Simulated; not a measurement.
# Cs2ICl6, ωPBEh: a self-consistent calculation at fixed positions

Program: an electronic-structure code (development build), plane waves with its own PAW datasets. The cell is a known structure type with other elements put in, then strained and with its atoms displaced. It was generated, and needn't be a real material.

## Input

Lengths are in Å, energies in eV and positions fractional. Keys for the starting density, mixing and convergence are left out.

```yaml
crystal:
  lattice:
    - [-0.038877, 5.301423, 5.139227]
    - [5.114706, 0.060905, 5.039445]
    - [5.260035, 5.34697, -0.084424]
  atoms:
    - { symbol: Cs, position: [0.252149, 0.244451, 0.249293] }
    - { symbol: Cs, position: [0.748158, 0.742496, 0.766485] }
    - { symbol: I, position: [0.995457, 0.011395, 0.986822] }
    - { symbol: Cl, position: [0.740461, 0.258202, 0.24193] }
    - { symbol: Cl, position: [0.254567, 0.757668, 0.225237] }
    - { symbol: Cl, position: [0.241848, 0.77, 0.748652] }
    - { symbol: Cl, position: [0.764048, 0.235407, 0.758243] }
    - { symbol: Cl, position: [0.248106, 0.239716, 0.763538] }
    - { symbol: Cl, position: [0.760852, 0.760149, 0.24293] }
kpoints:
  mp_grid: { grid: [2, 2, 2], shift: [0, 0, 0] }
magnetization:
  spin_polarized: false
scf:
  occupations: { method: cold, width: 0.0739 }
hamiltonian:
  pseudopotentials: { kind: paw }
  xc: wpbeh
basis:
  ecutwfc: 420
```

## Result

The hybrid ran on the mesh above. Its free energy and density were then corrected to a 3×3×3 mesh, by adding the change that a PBE run showed between the two meshes.

- Free energy: -25349.6400 eV per cell, -2816.6267 eV per atom (its zero depends on the PAW datasets)
- Valence electrons: 77
- k-points at the start of the run: 8
- Spin: not polarised

Electrons near each atom are the smooth valence density's integral over a sphere (radii in Å: Cs 1.40, I 1.40, Cl 1.28). The spheres may overlap, only waves up to 11 Å⁻¹ are summed, and the values aren't ionic charges.

| Atom | Electrons |
|---|---|
| Cs 1 | 6.68 |
| Cs 2 | 6.68 |
| I 3 | 14.92 |
| Cl 4 | 6.19 |
| Cl 5 | 6.18 |
| Cl 6 | 6.21 |
| Cl 7 | 6.22 |
| Cl 8 | 6.20 |
| Cl 9 | 6.20 |

Long-wave Fourier components of the smooth valence density, as its integral over the cell times exp(-iG·r), in electrons:

| h k l | d, Å | Re | Im |
|---|---|---|---|
| 0 0 1 | 6.122 | 17.3 | 1.09 |
| 1 0 0 | 6.053 | 14.9 | 0.34 |
| 1 1 1 | 5.987 | 15.8 | 0.45 |
| 0 1 0 | 5.896 | 16.1 | -0.99 |
| 1 0 1 | 5.293 | 12.9 | 2.63 |
| 0 1 1 | 5.204 | 12.8 | 1.53 |
| 1 1 0 | 5.129 | 13.0 | -1.53 |
| 1 1 2 | 3.749 | 11.0 | -0.55 |
| 1 0 -1 | 3.720 | 10.9 | -1.36 |
| 2 1 1 | 3.690 | 11.0 | 2.23 |
| 0 1 -1 | 3.677 | 10.9 | -1.97 |
| 1 -1 0 | 3.673 | 10.9 | -0.03 |
| 1 2 1 | 3.589 | 10.7 | 1.42 |
| 1 0 2 | 3.203 | 8.77 | 1.97 |

This state isn't known to be the ground state.
